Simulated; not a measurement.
# B4Rh6Ce2, PBE +U: a self-consistent calculation at fixed positions

Program: an electronic-structure code (development build), plane waves with its own PAW datasets. The cell matches entry 1510972 of the Crystallography Open Database, at 1.048 times its volume per atom.

## Input

Lengths are in Å, energies in eV and positions fractional. Keys for the starting density, mixing and convergence are left out.

```yaml
crystal:
  lattice:
    - [2.79295238, 4.83753168, 0.0]
    - [-2.79295238, 4.83753168, 3.13375454]
    - [5.58590477, 0.0, 3.13375454]
  atoms:
    - { symbol: B, position: [0.0, 0.6667, 0.3333] }
    - { symbol: B, position: [0.5, 0.1667, 0.8333] }
    - { symbol: B, position: [0.49995, 0.83335, 0.16665] }
    - { symbol: B, position: [0.99995, 0.33335, 0.66665] }
    - { symbol: Rh, position: [0.0, 0.0, 0.5] }
    - { symbol: Rh, position: [0.5, 0.5, 0.0] }
    - { symbol: Rh, position: [0.25, 0.25, 0.25] }
    - { symbol: Rh, position: [0.75, 0.75, 0.75] }
    - { symbol: Rh, position: [0.0, 0.5, 0.0] }
    - { symbol: Rh, position: [0.5, 0.0, 0.5] }
    - { symbol: Ce, position: [0.0, 0.0, 0.0] }
    - { symbol: Ce, position: [0.5, 0.5, 0.5] }
kpoints:
  mp_grid: { grid: [4, 4, 4], shift: [0.0, 0.0, 0.0] }
magnetization:
  spin_polarized: true
scf:
  occupations: { method: fermi_dirac, width: 0.0136 }
hamiltonian:
  pseudopotentials: { kind: paw }
  xc: pbe
  hubbard:
    projectors: all-electron-ortho-atomic
    sites: [{ species: Ce, l: f, u_eff: 4.92 }]
basis:
  ecutwfc: 420
```

## Result

- Free energy: -52198.4422 eV per cell, -4349.8702 eV per atom (its zero depends on the PAW datasets)
- Energy extrapolated to zero smearing: -52198.4397 eV per cell
- Valence electrons: 138
- k-points at the start of the run: 36 (the crystal's symmetry wasn't imposed)
- Spin: collinear
- Total spin moment of the cell: about 2.3 μB

Electrons near each atom are the smooth valence density's integral over a sphere (radii in Å: B 1.15, Rh 1.40, Ce 1.40). The spheres may overlap, only waves up to 11 Å⁻¹ are summed, and the values aren't ionic charges. The spin moments are the program's own, from other spheres that don't overlap.

| Atom | Electrons | Spin moment, μB |
|---|---|---|
| B 1 | 2.87 | 0.00 |
| B 2 | 2.87 | 0.00 |
| B 3 | 2.87 | 0.00 |
| B 4 | 2.87 | 0.00 |
| Rh 5 | 16.50 | -0.01 |
| Rh 6 | 16.50 | -0.01 |
| Rh 7 | 16.50 | -0.01 |
| Rh 8 | 16.50 | -0.01 |
| Rh 9 | 16.50 | -0.01 |
| Rh 10 | 16.50 | -0.01 |
| Ce 11 | 9.40 | 1.07 |
| Ce 12 | 9.40 | 1.07 |

Long-wave Fourier components of the smooth valence density, as its integral over the cell times exp(-iG·r), in electrons:

| h k l | d, Å | Re | Im |
|---|---|---|---|
| 0 1 -1 | 4.838 | -16.5 | 0.00 |
| 1 0 1 | 4.838 | -16.5 | 0.00 |
| 1 1 0 | 4.838 | -16.5 | 0.00 |
| 0 1 1 | 3.134 | -50.9 | 0.00 |
| 1 -1 2 | 2.793 | -7.63 | 0.00 |
| 1 2 -1 | 2.793 | -7.63 | 0.00 |
| 2 1 1 | 2.793 | -7.64 | 0.00 |
| 0 0 2 | 2.630 | 23.8 | 0.00 |
| 1 1 2 | 2.630 | 23.8 | 0.00 |
| 0 2 0 | 2.630 | 23.8 | 0.00 |
| 1 -1 0 | 2.630 | 23.8 | 0.00 |
| 1 0 -1 | 2.630 | 23.8 | 0.00 |
| 1 2 1 | 2.630 | 23.8 | 0.00 |
| 0 2 -2 | 2.419 | 55.7 | 0.00 |

This state isn't known to be the ground state. An open f shell has many self-consistent states, and a run often ends in a higher one.
